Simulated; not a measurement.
# K4H4O3, r2SCAN: a self-consistent calculation at fixed positions

Program: an electronic-structure code (development build), plane waves with its own PAW datasets. The cell is a crystal's, with a point defect. It was generated, and needn't be a real material.

## Input

Lengths are in Å, energies in eV and positions fractional. Keys for the starting density, mixing and convergence are left out.

```yaml
crystal:
  lattice:
    - [5.922638, -0.048179, 0.015052]
    - [-0.032174, 4.027353, 0.002755]
    - [-2.677097, 0.026987, 7.1131]
  atoms:
    - { symbol: K, position: [0.766714, 0.262536, 0.068941] }
    - { symbol: K, position: [0.736415, 0.745228, 0.439541] }
    - { symbol: K, position: [0.22486, 0.745533, 0.928166] }
    - { symbol: K, position: [0.262408, 0.248029, 0.563995] }
    - { symbol: H, position: [0.317436, 0.145347, 0.238481] }
    - { symbol: H, position: [0.190097, 0.631771, 0.254374] }
    - { symbol: H, position: [0.684269, 0.869298, 0.760867] }
    - { symbol: H, position: [0.806214, 0.357423, 0.738435] }
    - { symbol: O, position: [0.052925, 0.768485, 0.284479] }
    - { symbol: O, position: [0.557263, 0.741555, 0.785585] }
    - { symbol: O, position: [0.950805, 0.218569, 0.704743] }
kpoints:
  mp_grid: { grid: [3, 5, 3], shift: [0.5, 0.0, 0.0] }
magnetization:
  spin_polarized: false
scf:
  occupations: { method: fermi_dirac, width: 0.0232 }
  lower_state_search: "off"
hamiltonian:
  pseudopotentials: { kind: paw }
  xc: r2scan
total_charge: 1
basis:
  ecutwfc: 500
```

## Result

- Free energy: -7946.4227 eV per cell, -722.4021 eV per atom (its zero depends on the PAW datasets)
- Energy extrapolated to zero smearing: -7946.4143 eV per cell
- Valence electrons: 57
- k-points at the start of the run: 23
- Spin: not polarised

Electrons near each atom are the smooth valence density's integral over a sphere (radii in Å: K 1.40, H 0.66, O 0.95). The spheres may overlap, only waves up to 11 Å⁻¹ are summed, and the values aren't ionic charges.

| Atom | Electrons |
|---|---|
| K 1 | 7.82 |
| K 2 | 7.84 |
| K 3 | 7.84 |
| K 4 | 7.87 |
| H 5 | 0.50 |
| H 6 | 0.83 |
| H 7 | 1.05 |
| H 8 | 0.74 |
| O 9 | 5.62 |
| O 10 | 5.77 |
| O 11 | 5.65 |

Long-wave Fourier components of the smooth valence density, as its integral over the cell times exp(-iG·r), in electrons:

| h k l | d, Å | Re | Im |
|---|---|---|---|
| 0 0 1 | 7.120 | -1.92 | 6.02 |
| 1 0 0 | 5.548 | 6.11 | 1.77 |
| 1 0 -1 | 5.383 | -4.24 | 5.49 |
| 0 1 0 | 4.027 | 0.72 | 5.18 |
| 1 0 1 | 3.782 | 1.07 | -4.20 |
| 1 0 -2 | 3.628 | -5.12 | 1.56 |
| 0 0 2 | 3.560 | -0.25 | 1.41 |
| 0 1 1 | 3.507 | 3.18 | 1.70 |
| 0 1 -1 | 3.503 | -4.74 | 1.15 |
| 1 -1 0 | 3.282 | -0.09 | 3.71 |
| 1 -1 -1 | 3.248 | -5.14 | -1.98 |
| 1 1 0 | 3.237 | 2.00 | -4.78 |
| 1 1 -1 | 3.201 | 5.77 | 0.51 |
| 2 0 -1 | 2.958 | 0.97 | -4.68 |

This state isn't known to be the ground state.
